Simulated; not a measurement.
# KTmS2, PBE +U: a self-consistent calculation at fixed positions

Program: an electronic-structure code (development build), plane waves with its own PAW datasets. The cell is a slab in vacuum. It was generated, and needn't be a real material.

## Input

Lengths are in Å, energies in eV and positions fractional. Keys for the starting density, mixing and convergence are left out.

```yaml
crystal:
  lattice:
    - [4.10736, 0.0, 0.0]
    - [2.022755, -3.521915, 0.0]
    - [0.0, 0.0, 21.81923292]
  atoms:
    - { symbol: K, position: [0.894508, 0.963941, 0.38956457] }
    - { symbol: Tm, position: [0.229454, 0.329277, 0.54419151] }
    - { symbol: S, position: [0.889216, 0.013542, 0.61043543] }
    - { symbol: S, position: [0.624214, 0.588024, 0.47455441] }
kpoints:
  mp_grid: { grid: [5, 5, 1], shift: [0.0, 0.5, 0.0] }
magnetization:
  spin_polarized: true
scf:
  occupations: { method: fermi_dirac }
hamiltonian:
  pseudopotentials: { kind: paw }
  xc: pbe
  hubbard:
    projectors: all-electron-ortho-atomic
    sites: [{ species: Tm, l: f, u_eff: 2.06 }]
efield:
  axis: 3
  dipole_correction: true
basis:
  ecutwfc: 420
```

## Result

- Free energy: -16258.1741 eV per cell, -4064.5435 eV per atom (its zero depends on the PAW datasets)
- Energy extrapolated to zero smearing: -16258.1303 eV per cell
- Valence electrons: 44
- k-points at the start of the run: 13
- Spin: collinear
- Total spin moment of the cell: about 1.9 μB

Electrons near each atom are the smooth valence density's integral over a sphere (radii in Å: K 1.40, Tm 1.40, S 1.32). The spheres may overlap, only waves up to 11 Å⁻¹ are summed, and the values aren't ionic charges. The spin moments are the program's own, from other spheres that don't overlap.

| Atom | Electrons | Spin moment, μB |
|---|---|---|
| K 1 | 7.88 | 0.00 |
| Tm 2 | 20.70 | 1.74 |
| S 3 | 5.21 | 0.10 |
| S 4 | 5.39 | 0.02 |

Eigenvalues of the Hubbard occupation matrices (spin up; spin down):

- Tm 2 4f: 1.00 1.00 1.00 1.00 1.00 1.00 1.00; 0.05 0.24 1.00 1.00 1.00 1.00 1.00

Long-wave Fourier components of the smooth valence density, as its integral over the cell times exp(-iG·r), in electrons:

| h k l | d, Å | Re | Im |
|---|---|---|---|
| 0 0 1 | 21.819 | -39.1 | 3.51 |
| 0 0 2 | 10.910 | 26.8 | -7.18 |
| 0 0 3 | 7.273 | -12.6 | 10.8 |
| 0 0 4 | 5.455 | 1.55 | -13.8 |
| 0 0 5 | 4.364 | 3.90 | 15.9 |
| 0 0 6 | 3.636 | -4.69 | -16.4 |
| 1 0 0 | 3.562 | 6.91 | -8.66 |
| 1 1 0 | 3.535 | -8.61 | 9.16 |
| 0 1 0 | 3.522 | -2.10 | -12.1 |
| 1 0 1 | 3.515 | 0.72 | 9.10 |
| 1 0 -1 | 3.515 | -11.1 | 9.64 |
| 1 1 1 | 3.489 | 8.90 | -12.5 |
| 1 1 -1 | 3.489 | 10.1 | -2.44 |
| 0 1 1 | 3.477 | 9.15 | 8.53 |

This state isn't known to be the ground state. An open f shell has many self-consistent states, and a run often ends in a higher one.
